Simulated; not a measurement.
# CdTiO3, a composed functional: a self-consistent calculation at fixed positions

Program: an electronic-structure code (development build), plane waves with its own PAW datasets. The cell is a known structure type with other elements put in, then strained and with its atoms displaced. It was generated, and needn't be a real material.

## Input

Lengths are in Å, energies in eV and positions fractional. Keys for the starting density, mixing and convergence are left out.

```yaml
crystal:
  lattice:
    - [3.844804, 0.02916, -0.072469]
    - [0.02916, 3.785689, -0.058716]
    - [-0.077128, -0.062491, 4.02087]
  atoms:
    - { symbol: Cd, position: [0.022592, 0.014347, 0.060856], spin: 0.0 }
    - { symbol: Ti, position: [0.475424, 0.477125, 0.527369], spin: 1.0 }
    - { symbol: O, position: [0.489485, 0.497202, 0.088393], spin: 0.0 }
    - { symbol: O, position: [0.460878, 0.993797, 0.609694], spin: 0.0 }
    - { symbol: O, position: [0.974012, 0.500147, 0.626338], spin: 0.0 }
kpoints:
  mp_grid: { grid: [3, 3, 3], shift: [0, 0, 0] }
magnetization:
  spin_polarized: true
scf:
  occupations: { method: fermi_dirac, width: 0.044 }
hamiltonian:
  pseudopotentials: { kind: paw }
  xc: { preset: r2scan0, exx: 0.267 }
basis:
  ecutwfc: 500
```

## Result

The hybrid ran on the mesh above. Its free energy and density were then corrected to a 5×5×5 mesh, by adding the change that an r2SCAN run showed between the two meshes.

- Free energy: -12478.9696 eV per cell, -2495.7939 eV per atom (its zero depends on the PAW datasets)
- Valence electrons: 50
- k-points at the start of the run: 14
- Spin: collinear, with every site's spin moment under 0.01 μB

Electrons near each atom are the smooth valence density's integral over a sphere (radii in Å: Cd 1.40, Ti 1.40, O 0.95). The spheres may overlap, only waves up to 11 Å⁻¹ are summed, and the values aren't ionic charges.

| Atom | Electrons |
|---|---|
| Cd 1 | 18.30 |
| Ti 2 | 12.18 |
| O 3 | 5.77 |
| O 4 | 5.79 |
| O 5 | 5.76 |

Long-wave Fourier components of the smooth valence density, as the integral over the cell of the density times exp(-iG·r), in electrons:

| h k l | d, Å | Re | Im |
|---|---|---|---|
| 0 0 1 | 4.017 | 2.73 | -0.03 |
| 1 0 0 | 3.842 | 1.87 | -4.22 |
| 0 1 0 | 3.784 | 1.84 | -2.46 |
| 1 0 -1 | 2.830 | 15.5 | 2.56 |
| 0 1 -1 | 2.798 | 14.8 | 3.56 |
| 1 0 1 | 2.726 | 14.1 | -3.68 |
| 1 1 0 | 2.716 | 14.3 | -2.51 |
| 0 1 1 | 2.713 | 13.6 | -4.12 |
| 1 -1 0 | 2.677 | 14.7 | -1.95 |
| 1 1 -1 | 2.302 | 12.9 | 7.29 |
| 1 -1 -1 | 2.232 | 11.8 | 10.1 |
| 1 -1 1 | 2.223 | 13.2 | -8.97 |
| 1 1 1 | 2.201 | 12.3 | -11.7 |
| 0 0 2 | 2.009 | 13.2 | -17.0 |

This state isn't known to be the ground state. A hybrid can settle in a wrong state on a partly filled d or f shell, so these values are doubtful.
